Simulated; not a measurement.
# Li4Co2Sn2S8, PBE: a self-consistent calculation at fixed positions

Program: an electronic-structure code (development build), plane waves with its own PAW datasets. The cell is strained, with displaced atoms. It was generated, and needn't be a real material.

## Input

Lengths are in Å, energies in eV and positions fractional. Keys for the starting density, mixing and convergence are left out.

```yaml
crystal:
  lattice:
    - [6.428383, 0.003671, -0.022639]
    - [0.003888, 6.855786, 0.078287]
    - [-0.026657, 0.092527, 7.836109]
  atoms:
    - { symbol: Li, position: [0.297599, 0.161461, 0.450825] }
    - { symbol: Li, position: [0.799088, 0.842008, 0.933018] }
    - { symbol: Li, position: [0.298257, 0.65114, 0.217298] }
    - { symbol: Li, position: [0.816212, 0.355656, 0.705243] }
    - { symbol: Co, position: [0.803226, 0.323162, 0.209757] }
    - { symbol: Co, position: [0.303733, 0.673035, 0.721686] }
    - { symbol: Sn, position: [0.299495, 0.170786, 0.95924] }
    - { symbol: Sn, position: [0.806716, 0.833254, 0.448263] }
    - { symbol: S, position: [0.406644, 0.340643, 0.200943] }
    - { symbol: S, position: [0.929112, 0.681942, 0.699606] }
    - { symbol: S, position: [0.920448, 0.172698, 0.946629] }
    - { symbol: S, position: [0.421574, 0.800403, 0.456761] }
    - { symbol: S, position: [0.420894, 0.874912, 0.966084] }
    - { symbol: S, position: [0.907697, 0.156815, 0.449852] }
    - { symbol: S, position: [0.424295, 0.349375, 0.711745] }
    - { symbol: S, position: [0.922676, 0.660259, 0.196564] }
kpoints:
  mp_grid: { grid: [3, 3, 3], shift: [0.5, 0.0, 0.0] }
magnetization:
  spin_polarized: false
scf:
  occupations: { method: fermi_dirac }
  lower_state_search: "off"
hamiltonian:
  pseudopotentials: { kind: paw }
  xc: pbe
basis:
  ecutwfc: 420
```

## Result

- Free energy: -30343.9002 eV per cell, -1896.4938 eV per atom (its zero depends on the PAW datasets)
- Energy extrapolated to zero smearing: -30343.5268 eV per cell
- Valence electrons: 122
- k-points at the start of the run: 14
- Spin: not polarised

Electrons near each atom are the smooth valence density's integral over a sphere (radii in Å: Li 1.40, Co 1.39, Sn 1.40, S 1.32). The spheres may overlap, only waves up to 11 Å⁻¹ are summed, and the values aren't ionic charges.

| Atom | Electrons |
|---|---|
| Li 1 | 2.71 |
| Li 2 | 2.91 |
| Li 3 | 3.03 |
| Li 4 | 2.88 |
| Co 5 | 16.27 |
| Co 6 | 16.29 |
| Sn 7 | 12.60 |
| Sn 8 | 12.43 |
| S 9 | 5.40 |
| S 10 | 5.42 |
| S 11 | 5.34 |
| S 12 | 5.32 |
| S 13 | 5.50 |
| S 14 | 5.43 |
| S 15 | 5.34 |
| S 16 | 5.31 |

Long-wave Fourier components of the smooth valence density, as its integral over the cell times exp(-iG·r), in electrons:

| h k l | d, Å | Re | Im |
|---|---|---|---|
| 0 0 1 | 7.834 | 1.64 | -0.43 |
| 0 1 0 | 6.854 | -2.98 | -0.07 |
| 1 0 0 | 6.428 | 0.83 | -0.47 |
| 0 1 1 | 5.219 | -17.5 | -21.6 |
| 0 1 -1 | 5.100 | 18.7 | -20.9 |
| 1 0 -1 | 4.987 | -31.2 | -1.78 |
| 1 0 1 | 4.953 | 23.4 | -20.6 |
| 1 1 0 | 4.692 | 7.79 | -1.16 |
| 1 -1 0 | 4.686 | -6.37 | 3.69 |
| 1 -1 -1 | 4.059 | 3.02 | -12.6 |
| 1 1 1 | 4.045 | -12.7 | -6.36 |
| 1 1 -1 | 4.006 | 2.91 | -12.9 |
| 1 -1 1 | 3.985 | -11.7 | -7.14 |
| 0 0 2 | 3.917 | -9.57 | -0.63 |

This state isn't known to be the ground state.
